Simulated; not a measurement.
# Cl4Sb4In4, PBE: a self-consistent calculation at fixed positions

Program: an electronic-structure code (development build), plane waves with its own PAW datasets. The cell is a known structure type with other elements put in, at an estimated volume. It was generated, and needn't be a real material.

## Input

Lengths are in Å, energies in eV and positions fractional. Keys for the starting density, mixing and convergence are left out.

```yaml
crystal:
  lattice:
    - [7.528366, 0.0, 0.0]
    - [0.0, 7.206761, 0.0]
    - [-3.561544, 0.0, 6.980882]
  atoms:
    - { symbol: Cl, position: [0.34, 0.3867, 0.6053] }
    - { symbol: Cl, position: [0.66, 0.8867, 0.8947] }
    - { symbol: Cl, position: [0.66, 0.6133, 0.3947] }
    - { symbol: Cl, position: [0.34, 0.1133, 0.1053] }
    - { symbol: Sb, position: [0.8127, 0.3585, 0.0662] }
    - { symbol: Sb, position: [0.1873, 0.8585, 0.4338] }
    - { symbol: Sb, position: [0.1873, 0.6415, 0.9338] }
    - { symbol: Sb, position: [0.8127, 0.1415, 0.5662] }
    - { symbol: In, position: [0.0378, 0.1956, 0.3896] }
    - { symbol: In, position: [0.9622, 0.6956, 0.1104] }
    - { symbol: In, position: [0.9622, 0.8044, 0.6104] }
    - { symbol: In, position: [0.0378, 0.3044, 0.8896] }
kpoints:
  mp_grid: { grid: [3, 3, 3], shift: [0.0, 0.0, 0.0] }
magnetization:
  spin_polarized: false
scf:
  occupations: { method: fermi_dirac, width: 0.0221 }
  lower_state_search: "off"
hamiltonian:
  pseudopotentials: { kind: paw }
  xc: pbe
basis:
  ecutwfc: 420
```

## Result

- Free energy: -52647.8065 eV per cell, -4387.3172 eV per atom (its zero depends on the PAW datasets)
- Energy extrapolated to zero smearing: -52647.8007 eV per cell
- Valence electrons: 140
- k-points at the start of the run: 10
- Spin: not polarised

Electrons near each atom are the smooth valence density's integral over a sphere (radii in Å: Cl 1.28, Sb 1.40, In 1.40). The spheres may overlap, only waves up to 11 Å⁻¹ are summed, and the values aren't ionic charges.

| Atom | Electrons |
|---|---|
| Cl 1 | 6.15 |
| Cl 2 | 6.15 |
| Cl 3 | 6.15 |
| Cl 4 | 6.15 |
| Sb 5 | 13.20 |
| Sb 6 | 13.20 |
| Sb 7 | 13.20 |
| Sb 8 | 13.20 |
| In 9 | 11.67 |
| In 10 | 11.67 |
| In 11 | 11.67 |
| In 12 | 11.67 |

Long-wave Fourier components of the smooth valence density, as its integral over the cell times exp(-iG·r), in electrons:

| h k l | d, Å | Re | Im |
|---|---|---|---|
| 1 0 0 | 6.706 | 51.0 | 0.00 |
| 0 1 1 | 5.014 | -25.1 | 0.00 |
| 0 1 -1 | 5.014 | -25.1 | 0.00 |
| 1 1 0 | 4.909 | 13.0 | 0.00 |
| 1 -1 0 | 4.909 | -13.0 | 0.00 |
| 1 1 -1 | 4.845 | -5.95 | 0.00 |
| 1 -1 -1 | 4.845 | -5.95 | 0.00 |
| 1 0 -2 | 3.908 | -7.01 | 0.00 |
| 0 2 0 | 3.603 | -32.5 | 0.00 |
| 1 1 1 | 3.504 | -40.8 | 0.00 |
| 1 -1 1 | 3.504 | -40.8 | 0.00 |
| 0 0 2 | 3.490 | 37.0 | 0.00 |
| 1 1 -2 | 3.435 | -11.7 | 0.00 |
| 1 -1 -2 | 3.435 | 11.7 | 0.00 |

This state isn't known to be the ground state.
